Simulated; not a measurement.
# LaSnB3, PBE: a self-consistent calculation at fixed positions

Program: an electronic-structure code (development build), plane waves with its own PAW datasets. The cell is a known structure type with other elements put in, at an estimated volume. It was generated, and needn't be a real material.

## Input

Lengths are in Å, energies in eV and positions fractional. Keys for the starting density, mixing and convergence are left out.

```yaml
crystal:
  lattice:
    - [0.0, 3.927987, 0.0]
    - [3.927987, 0.0, 0.0]
    - [1.963994, 1.963994, -4.790298]
  atoms:
    - { symbol: La, position: [0.1336, 0.1336, 0.7328] }
    - { symbol: Sn, position: [0.5204, 0.5204, 0.9592] }
    - { symbol: B, position: [0.8827, 0.3827, 0.2346] }
    - { symbol: B, position: [0.3827, 0.8827, 0.2346] }
    - { symbol: B, position: [0.7515, 0.7515, 0.497] }
kpoints:
  mp_grid: { grid: [5, 5, 4], shift: [0.0, 0.0, 0.0] }
magnetization:
  spin_polarized: false
scf:
  occupations: { method: fermi_dirac, width: 0.0123 }
  lower_state_search: "off"
hamiltonian:
  pseudopotentials: { kind: paw }
  xc: pbe
basis:
  ecutwfc: 420
```

## Result

- Free energy: -12737.4567 eV per cell, -2547.4913 eV per atom (its zero depends on the PAW datasets)
- Energy extrapolated to zero smearing: -12737.4556 eV per cell
- Valence electrons: 34
- k-points at the start of the run: 33
- Spin: not polarised

Electrons near each atom are the smooth valence density's integral over a sphere (radii in Å: La 1.40, Sn 1.40, B 1.15). The spheres may overlap, only waves up to 11 Å⁻¹ are summed, and the values aren't ionic charges.

| Atom | Electrons |
|---|---|
| La 1 | 8.42 |
| Sn 2 | 12.81 |
| B 3 | 2.46 |
| B 4 | 2.46 |
| B 5 | 2.49 |

Long-wave Fourier components of the smooth valence density, as its integral over the cell times exp(-iG·r), in electrons:

| h k l | d, Å | Re | Im |
|---|---|---|---|
| 0 0 1 | 4.790 | 8.06 | 5.49 |
| 0 1 0 | 3.634 | -5.77 | -1.04 |
| 0 1 1 | 3.634 | -5.78 | 1.03 |
| 1 0 0 | 3.634 | -5.77 | -1.04 |
| 1 0 1 | 3.634 | -5.78 | 1.03 |
| 1 1 1 | 2.777 | 9.82 | 0.00 |
| 1 -1 0 | 2.777 | 9.82 | 0.00 |
| 0 1 2 | 2.478 | -8.48 | -0.06 |
| 0 1 -1 | 2.478 | -8.47 | 0.06 |
| 1 0 2 | 2.478 | -8.48 | -0.06 |
| 1 0 -1 | 2.478 | -8.47 | 0.06 |
| 1 1 0 | 2.403 | 5.08 | -5.79 |
| 1 1 2 | 2.403 | 5.07 | 5.79 |
| 1 -1 1 | 2.403 | 5.07 | 5.79 |

This state isn't known to be the ground state.
